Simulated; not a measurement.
# Ru2Sr, r2SCAN: a self-consistent calculation at fixed positions

Program: an electronic-structure code (development build), plane waves with its own PAW datasets. The cell is a known structure type with other elements put in, at an estimated volume. It was generated, and needn't be a real material.

## Input

Lengths are in Å, energies in eV and positions fractional. Keys for the starting density, mixing and convergence are left out.

```yaml
crystal:
  lattice:
    - [0.0, 4.10899, 0.0]
    - [4.10899, 0.0, 0.0]
    - [2.054495, 2.054495, -4.787106]
  atoms:
    - { symbol: Ru, position: [0.75, 0.25, 0.5] }
    - { symbol: Ru, position: [0.25, 0.75, 0.5] }
    - { symbol: Sr, position: [0.0, 0.0, 0.0] }
kpoints:
  mp_grid: { grid: [5, 5, 4], shift: [0.5, 0.5, 0.5] }
magnetization:
  spin_polarized: false
scf:
  occupations: { method: fermi_dirac }
  lower_state_search: "off"
hamiltonian:
  pseudopotentials: { kind: paw }
  xc: r2scan
basis:
  ecutwfc: 500
```

## Result

- Free energy: -15332.5284 eV per cell, -5110.8428 eV per atom (its zero depends on the PAW datasets)
- Energy extrapolated to zero smearing: -15332.4341 eV per cell
- Valence electrons: 42
- k-points at the start of the run: 30
- Spin: not polarised

Electrons near each atom are the smooth valence density's integral over a sphere (radii in Å: Ru 1.40, Sr 1.40). The spheres may overlap, only waves up to 11 Å⁻¹ are summed, and the values aren't ionic charges.

| Atom | Electrons |
|---|---|
| Ru 1 | 14.80 |
| Ru 2 | 14.80 |
| Sr 3 | 8.11 |

Long-wave Fourier components of the smooth valence density, as its integral over the cell times exp(-iG·r), in electrons:

| h k l | d, Å | Re | Im |
|---|---|---|---|
| 0 0 1 | 4.787 | -19.0 | 0.00 |
| 0 1 0 | 3.776 | 5.83 | 0.00 |
| 0 1 1 | 3.776 | 5.83 | 0.00 |
| 1 0 0 | 3.776 | 5.83 | 0.00 |
| 1 0 1 | 3.776 | 5.83 | 0.00 |
| 1 1 1 | 2.905 | -14.2 | 0.00 |
| 1 -1 0 | 2.905 | -14.2 | 0.00 |
| 0 1 2 | 2.521 | 3.64 | 0.00 |
| 0 1 -1 | 2.521 | 3.64 | 0.00 |
| 1 0 2 | 2.521 | 3.64 | 0.00 |
| 1 0 -1 | 2.521 | 3.64 | 0.00 |
| 1 1 0 | 2.484 | 19.4 | 0.00 |
| 1 1 2 | 2.484 | 19.4 | 0.00 |
| 1 -1 1 | 2.484 | 19.4 | 0.00 |

This state isn't known to be the ground state.
